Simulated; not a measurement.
# Se, a composed functional: a self-consistent calculation at fixed positions

Program: an electronic-structure code (development build), plane waves with its own PAW datasets. The system is an isolated atom, molecule or cluster in a periodic box.

## Input

Lengths are in Å, energies in eV and positions fractional. Keys for the starting density, mixing and convergence are left out.

```yaml
crystal:
  lattice:
    - [9.076212, 0.0, 0.0]
    - [0.0, 10.090846, 0.0]
    - [0.0, 0.0, 11.332285]
  atoms:
    - { symbol: Se, position: [0.050155, 0.408884, 0.34123] }
kpoints:
  mp_grid: { grid: [1, 1, 1], shift: [0.0, 0.0, 0.0] }
magnetization:
  spin_polarized: false
scf:
  occupations: { method: fermi_dirac }
  lower_state_search: "off"
hamiltonian:
  pseudopotentials: { kind: paw }
  xc: { exchange: r2scan, correlation: pbesol }
basis:
  ecutwfc: 500
```

## Result

- Free energy: -5480.3484 eV per cell, -5480.3484 eV per atom (its zero depends on the PAW datasets)
- Energy extrapolated to zero smearing: -5480.1574 eV per cell
- Valence electrons: 16
- k-points at the start of the run: 1
- Spin: not polarised

Electrons near each atom are the smooth valence density's integral over a sphere (radii in Å: Se 1.40). The spheres may overlap, only waves up to 11 Å⁻¹ are summed, and the values aren't ionic charges.

| Atom | Electrons |
|---|---|
| Se 1 | 14.48 |

Long-wave Fourier components of the smooth valence density, as its integral over the cell times exp(-iG·r), in electrons:

| h k l | d, Å | Re | Im |
|---|---|---|---|
| 0 0 1 | 11.332 | -8.39 | -13.0 |
| 0 1 0 | 10.091 | -12.9 | -8.31 |
| 1 0 0 | 9.076 | 14.4 | -4.71 |
| 0 1 1 | 7.536 | 0.01 | 14.8 |
| 0 1 -1 | 7.536 | 13.5 | -6.12 |
| 1 0 1 | 7.084 | -11.4 | -9.27 |
| 1 0 -1 | 7.084 | -3.75 | 14.2 |
| 1 1 0 | 6.748 | -14.1 | -3.71 |
| 1 -1 0 | 6.748 | -9.21 | 11.3 |
| 1 1 1 | 5.798 | 4.39 | 13.4 |
| 1 1 -1 | 5.798 | 10.4 | -9.54 |
| 1 -1 1 | 5.798 | 14.1 | 1.55 |
| 1 -1 -1 | 5.798 | -4.37 | -13.4 |
| 0 0 2 | 5.666 | -5.79 | 12.8 |

This state isn't known to be the ground state.
